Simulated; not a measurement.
# Ag2Hg2As2S6, a composed functional: a self-consistent calculation at fixed positions

Program: an electronic-structure code (development build), plane waves with its own PAW datasets. The cell is a known structure type with other elements put in, at an estimated volume, with no exact symmetry. It was generated, and needn't be a real material.

## Input

Lengths are in Å, energies in eV and positions fractional. Keys for the starting density, mixing and convergence are left out.

```yaml
crystal:
  lattice:
    - [-7.71248138, -0.00794869, 0.03394982]
    - [-1.42756675, -5.64390711, 3.00288343]
    - [-1.41596441, 5.65001693, 3.01979862]
  atoms:
    - { symbol: Ag, position: [0.718333, 0.984734, 0.007454] }
    - { symbol: Ag, position: [0.240949, 0.978325, 0.961789] }
    - { symbol: Hg, position: [0.180964, 0.697351, 0.342577] }
    - { symbol: Hg, position: [0.706681, 0.33205, 0.673361] }
    - { symbol: As, position: [0.714052, 0.694925, 0.398244] }
    - { symbol: As, position: [0.22989, 0.374556, 0.625141] }
    - { symbol: S, position: [0.551664, 0.448001, 0.465418] }
    - { symbol: S, position: [0.098728, 0.404913, 0.395835] }
    - { symbol: S, position: [0.005149, 0.169104, 0.724923] }
    - { symbol: S, position: [0.523729, 0.77633, 0.199468] }
    - { symbol: S, position: [0.604886, 0.989662, 0.698482] }
    - { symbol: S, position: [0.069251, 0.760182, 0.027631] }
kpoints:
  mp_grid: { grid: [3, 4, 4], shift: [0.5, 0.5, 0.5] }
magnetization:
  spin_polarized: false
scf:
  occupations: { method: cold, width: 0.0857 }
  lower_state_search: "off"
hamiltonian:
  pseudopotentials: { kind: paw }
  xc: { exchange: r2scan, correlation: pbesol }
basis:
  ecutwfc: 500
```

## Result

- Free energy: -58099.2664 eV per cell, -4841.6055 eV per atom (its zero depends on the PAW datasets)
- Energy extrapolated to zero smearing: -58099.2664 eV per cell
- Valence electrons: 144
- k-points at the start of the run: 24
- Spin: not polarised

Electrons near each atom are the smooth valence density's integral over a sphere (radii in Å: Ag 1.40, Hg 1.40, As 1.40, S 1.32). The spheres may overlap, only waves up to 11 Å⁻¹ are summed, and the values aren't ionic charges.

| Atom | Electrons |
|---|---|
| Ag 1 | 17.96 |
| Ag 2 | 18.05 |
| Hg 3 | 18.63 |
| Hg 4 | 18.68 |
| As 5 | 14.84 |
| As 6 | 14.17 |
| S 7 | 5.47 |
| S 8 | 5.70 |
| S 9 | 5.29 |
| S 10 | 5.32 |
| S 11 | 6.21 |
| S 12 | 5.45 |

Long-wave Fourier components of the smooth valence density, as the integral over the cell of the density times exp(-iG·r), in electrons:

| h k l | d, Å | Re | Im |
|---|---|---|---|
| 1 0 0 | 6.960 | -1.08 | 0.74 |
| 0 1 -1 | 5.647 | 8.44 | 3.02 |
| 0 0 1 | 5.312 | -8.36 | 5.27 |
| 1 0 1 | 5.303 | -8.06 | -5.16 |
| 1 1 0 | 5.302 | 5.06 | 6.22 |
| 0 1 0 | 5.299 | 5.18 | 9.48 |
| 1 1 -1 | 4.392 | -4.48 | -7.51 |
| 1 -1 1 | 4.378 | -2.51 | -2.69 |
| 1 0 -1 | 3.613 | 8.11 | 1.75 |
| 2 1 0 | 3.608 | 1.04 | 2.35 |
| 1 -1 0 | 3.605 | -9.57 | 2.23 |
| 2 0 1 | 3.604 | -5.40 | 2.81 |
| 2 0 0 | 3.480 | -54.8 | -44.0 |
| 1 1 1 | 3.330 | 6.72 | 2.50 |

This state isn't known to be the ground state.
